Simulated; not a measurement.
# Ni4Zr2, PBE with spin-orbit coupling: a self-consistent calculation at fixed positions

Program: an electronic-structure code (development build), plane waves with its own PAW datasets. The cell is strained, with displaced atoms. It was generated, and needn't be a real material.

## Input

Lengths are in Å, energies in eV and positions fractional. Keys for the starting density, mixing and convergence are left out.

```yaml
crystal:
  lattice:
    - [0.073751, 3.391017, 3.316857]
    - [3.474313, 0.028923, 3.361685]
    - [3.407757, 3.369289, 0.095479]
  atoms:
    - { symbol: Ni, position: [0.615351, 0.627933, 0.653872], spin: 2, spin_axis: [0.71097, 0.70294, 0.01992] }
    - { symbol: Ni, position: [0.126236, 0.672738, 0.567682], spin: 2, spin_axis: [0.71097, 0.70294, 0.01992] }
    - { symbol: Ni, position: [0.614092, 0.658979, 0.103135], spin: 2, spin_axis: [0.71097, 0.70294, 0.01992] }
    - { symbol: Ni, position: [0.595584, 0.120092, 0.634177], spin: 2, spin_axis: [0.71097, 0.70294, 0.01992] }
    - { symbol: Zr, position: [0.009298, 0.007971, 0.021864] }
    - { symbol: Zr, position: [0.291874, 0.259856, 0.212337] }
kpoints:
  mp_grid: { grid: [5, 5, 5], shift: [0.0, 0.5, 0.5] }
magnetization:
  noncollinear: true
  spin_orbit: true
scf:
  occupations: { method: fermi_dirac, width: 0.0897 }
hamiltonian:
  pseudopotentials: { kind: paw_fr }
  xc: pbe
basis:
  ecutwfc: 420
```

## Result

- Free energy: -31730.4404 eV per cell, -5288.4067 eV per atom (its zero depends on the PAW datasets)
- Energy extrapolated to zero smearing: -31730.3723 eV per cell
- Valence electrons: 96
- k-points at the start of the run: 125
- Spin: spinor wavefunctions, with every site's spin moment under 0.01 μB

Electrons near each atom are the smooth valence density's integral over a sphere (radii in Å: Ni 1.38, Zr 1.40). The spheres may overlap, only waves up to 11 Å⁻¹ are summed, and the values aren't ionic charges.

| Atom | Electrons |
|---|---|
| Ni 1 | 18.30 |
| Ni 2 | 18.31 |
| Ni 3 | 18.41 |
| Ni 4 | 18.34 |
| Zr 5 | 10.47 |
| Zr 6 | 10.41 |

Long-wave Fourier components of the smooth valence density, as its integral over the cell times exp(-iG·r), in electrons:

| h k l | d, Å | Re | Im |
|---|---|---|---|
| 1 1 1 | 3.948 | -9.54 | -19.3 |
| 0 1 0 | 3.902 | -7.50 | 18.6 |
| 1 0 0 | 3.834 | -18.9 | 9.85 |
| 0 0 1 | 3.800 | -11.0 | 12.3 |
| 0 1 1 | 3.402 | -0.51 | -2.21 |
| 1 0 1 | 3.365 | -7.95 | -2.11 |
| 1 1 0 | 3.289 | 0.14 | 0.55 |
| 1 2 1 | 2.416 | 8.24 | -7.93 |
| 1 1 2 | 2.394 | 7.95 | 7.26 |
| 1 -1 0 | 2.390 | 8.68 | -1.96 |
| 2 1 1 | 2.370 | 7.36 | 2.35 |
| 0 1 -1 | 2.335 | 6.26 | -3.15 |
| 1 0 -1 | 2.317 | 7.81 | 9.00 |
| 1 2 2 | 2.071 | 15.1 | -22.5 |

This state isn't known to be the ground state.
